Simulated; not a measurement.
# Be2Se2, PBEsol: a self-consistent calculation at fixed positions

Program: an electronic-structure code (development build), plane waves with its own PAW datasets. The cell is a known structure type with other elements put in, then strained and with its atoms displaced. It was generated, and needn't be a real material.

## Input

Lengths are in Å, energies in eV and positions fractional. Keys for the starting density, mixing and convergence are left out.

```yaml
crystal:
  lattice:
    - [1.862431, 2.890457, -0.003621]
    - [1.87471, -2.898401, 0.005694]
    - [1.192693, 0.006853, -5.825785]
  atoms:
    - { symbol: Be, position: [0.050923, 0.958826, 0.022561] }
    - { symbol: Be, position: [0.972711, 0.000876, 0.487359] }
    - { symbol: Se, position: [0.331504, 0.683271, 0.731168] }
    - { symbol: Se, position: [0.646981, 0.366204, 0.24881] }
kpoints:
  mp_grid: { grid: [6, 6, 3], shift: [0.5, 0.5, 0.5] }
magnetization:
  spin_polarized: false
scf:
  occupations: { method: fermi_dirac }
  lower_state_search: "off"
hamiltonian:
  pseudopotentials: { kind: paw }
  xc: pbesol
basis:
  ecutwfc: 420
```

## Result

- Free energy: -11030.1362 eV per cell, -2757.5341 eV per atom (its zero depends on the PAW datasets)
- Energy extrapolated to zero smearing: -11030.1357 eV per cell
- Valence electrons: 36
- k-points at the start of the run: 54
- Spin: not polarised

Electrons near each atom are the smooth valence density's integral over a sphere (radii in Å: Be 1.31, Se 1.40). The spheres may overlap, only waves up to 11 Å⁻¹ are summed, and the values aren't ionic charges.

| Atom | Electrons |
|---|---|
| Be 1 | 1.72 |
| Be 2 | 1.77 |
| Se 3 | 15.12 |
| Se 4 | 15.20 |

Long-wave Fourier components of the smooth valence density, as its integral over the cell times exp(-iG·r), in electrons:

| h k l | d, Å | Re | Im |
|---|---|---|---|
| 0 0 1 | 5.826 | -1.60 | -0.33 |
| 0 1 0 | 3.101 | -11.0 | 2.04 |
| 1 0 0 | 3.088 | -11.2 | -0.87 |
| 0 1 1 | 2.950 | -17.4 | 1.66 |
| 1 0 1 | 2.944 | 18.5 | 2.10 |
| 0 0 2 | 2.913 | -20.3 | -2.76 |
| 1 -1 0 | 2.894 | -7.69 | -2.09 |
| 1 -1 1 | 2.595 | -16.8 | -5.25 |
| 1 -1 -1 | 2.589 | 18.0 | 2.75 |
| 0 1 -1 | 2.565 | 16.5 | -3.55 |
| 1 0 -1 | 2.554 | -15.7 | -0.15 |
| 0 1 2 | 2.327 | 11.7 | -0.25 |
| 1 0 2 | 2.326 | 8.27 | 1.46 |
| 1 -1 2 | 2.057 | 7.51 | 2.65 |

This state isn't known to be the ground state.
